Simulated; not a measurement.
# SnCsCl3, r2SCAN: a self-consistent calculation at fixed positions

Program: an electronic-structure code (development build), plane waves with its own PAW datasets. The cell is strained, with displaced atoms. It was generated, and needn't be a real material.

## Input

Lengths are in Å, energies in eV and positions fractional. Keys for the starting density, mixing and convergence are left out.

```yaml
crystal:
  lattice:
    - [5.489725, -0.024196, 0.020311]
    - [-0.024196, 5.53552, 0.011462]
    - [0.020311, 0.011462, 5.493906]
  atoms:
    - { symbol: Sn, position: [0.506365, 0.482094, 0.489021] }
    - { symbol: Cs, position: [0.005089, 0.023501, 0.985847] }
    - { symbol: Cl, position: [0.501989, 0.493713, 0.964085] }
    - { symbol: Cl, position: [0.011639, 0.502097, 0.503711] }
    - { symbol: Cl, position: [0.466147, 0.997808, 0.507806] }
kpoints:
  mp_grid: { grid: [4, 3, 4], shift: [0.5, 0.0, 0.5] }
magnetization:
  spin_polarized: false
scf:
  occupations: { method: fermi_dirac, width: 0.1391 }
  lower_state_search: "off"
hamiltonian:
  pseudopotentials: { kind: paw }
  xc: r2scan
basis:
  ecutwfc: 500
```

## Result

- Free energy: -14983.3068 eV per cell, -2996.6614 eV per atom (its zero depends on the PAW datasets)
- Energy extrapolated to zero smearing: -14983.3068 eV per cell
- Valence electrons: 44
- k-points at the start of the run: 24
- Spin: not polarised

Electrons near each atom are the smooth valence density's integral over a sphere (radii in Å: Sn 1.40, Cs 1.40, Cl 1.28). The spheres may overlap, only waves up to 11 Å⁻¹ are summed, and the values aren't ionic charges.

| Atom | Electrons |
|---|---|
| Sn 1 | 12.02 |
| Cs 2 | 6.67 |
| Cl 3 | 6.23 |
| Cl 4 | 6.22 |
| Cl 5 | 6.22 |

Long-wave Fourier components of the smooth valence density, as the integral over the cell of the density times exp(-iG·r), in electrons:

| h k l | d, Å | Re | Im |
|---|---|---|---|
| 0 1 0 | 5.535 | -11.0 | -2.26 |
| 0 0 1 | 5.494 | -11.2 | 1.47 |
| 1 0 0 | 5.489 | -10.9 | -1.32 |
| 1 -1 0 | 3.915 | 9.44 | -1.86 |
| 0 1 1 | 3.908 | 9.48 | 0.26 |
| 1 0 1 | 3.898 | 9.51 | 0.78 |
| 0 1 -1 | 3.891 | 9.40 | -0.04 |
| 1 1 0 | 3.881 | 9.46 | -0.65 |
| 1 0 -1 | 3.869 | 9.29 | 0.94 |
| 1 -1 1 | 3.192 | 6.20 | 2.29 |
| 1 -1 -1 | 3.185 | 6.27 | 1.73 |
| 1 1 1 | 3.182 | 6.19 | -0.29 |
| 1 1 -1 | 3.158 | 5.88 | -0.82 |
| 0 2 0 | 2.768 | 19.1 | 1.19 |

This state isn't known to be the ground state.
